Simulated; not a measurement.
# CdF6Sr2, revPBE: a self-consistent calculation at fixed positions

Program: an electronic-structure code (development build), plane waves with its own PAW datasets. The cell is a known structure type with other elements put in, at an estimated volume. It was generated, and needn't be a real material.

## Input

Lengths are in Å, energies in eV and positions fractional. Keys for the starting density, mixing and convergence are left out.

```yaml
crystal:
  lattice:
    - [6.06738, 0.0, 0.0]
    - [-3.03369, 5.254508, 0.0]
    - [0.0, 0.0, 4.773173]
  atoms:
    - { symbol: Cd, position: [0.0, 0.0, 0.0] }
    - { symbol: F, position: [0.3027, 0.15135, 0.2165] }
    - { symbol: F, position: [0.84865, 0.15135, 0.2165] }
    - { symbol: F, position: [0.84865, 0.6973, 0.2165] }
    - { symbol: F, position: [0.15135, 0.3027, 0.7835] }
    - { symbol: F, position: [0.15135, 0.84865, 0.7835] }
    - { symbol: F, position: [0.6973, 0.84865, 0.7835] }
    - { symbol: Sr, position: [0.3333, 0.6667, 0.30027] }
    - { symbol: Sr, position: [0.6667, 0.3333, 0.69973] }
kpoints:
  mp_grid: { grid: [4, 4, 4], shift: [0.0, 0.0, 0.5] }
magnetization:
  spin_polarized: false
scf:
  occupations: { method: gaussian, width: 0.0701 }
  lower_state_search: "off"
hamiltonian:
  pseudopotentials: { kind: paw }
  xc: revpbe
basis:
  ecutwfc: 420
```

## Result

- Free energy: -20222.3157 eV per cell, -2246.9240 eV per atom (its zero depends on the PAW datasets)
- Energy extrapolated to zero smearing: -20222.3157 eV per cell
- Valence electrons: 82
- k-points at the start of the run: 20
- Spin: not polarised

Electrons near each atom are the smooth valence density's integral over a sphere (radii in Å: Cd 1.40, F 0.96, Sr 1.40). The spheres may overlap, only waves up to 11 Å⁻¹ are summed, and the values aren't ionic charges.

| Atom | Electrons |
|---|---|
| Cd 1 | 20.51 |
| F 2 | 6.77 |
| F 3 | 6.77 |
| F 4 | 6.77 |
| F 5 | 6.77 |
| F 6 | 6.77 |
| F 7 | 6.77 |
| Sr 8 | 7.83 |
| Sr 9 | 7.83 |

Long-wave Fourier components of the smooth valence density, as its integral over the cell times exp(-iG·r), in electrons:

| h k l | d, Å | Re | Im |
|---|---|---|---|
| 0 1 0 | 5.255 | 21.1 | 0.00 |
| 1 0 0 | 5.255 | 21.1 | 0.00 |
| 1 -1 0 | 5.255 | 21.1 | 0.00 |
| 0 0 1 | 4.773 | 20.6 | 0.00 |
| 1 0 1 | 3.533 | 17.7 | 0.00 |
| 1 0 -1 | 3.533 | 19.4 | 0.00 |
| 0 1 1 | 3.533 | 19.4 | 0.00 |
| 0 1 -1 | 3.533 | 17.7 | 0.00 |
| 1 -1 1 | 3.533 | 19.4 | 0.00 |
| 1 -1 -1 | 3.533 | 17.7 | 0.00 |
| 1 1 0 | 3.034 | 12.7 | 0.00 |
| 1 -2 0 | 3.034 | 12.7 | 0.00 |
| 2 -1 0 | 3.034 | 12.7 | 0.00 |
| 0 2 0 | 2.627 | -6.43 | 0.00 |

This state isn't known to be the ground state.
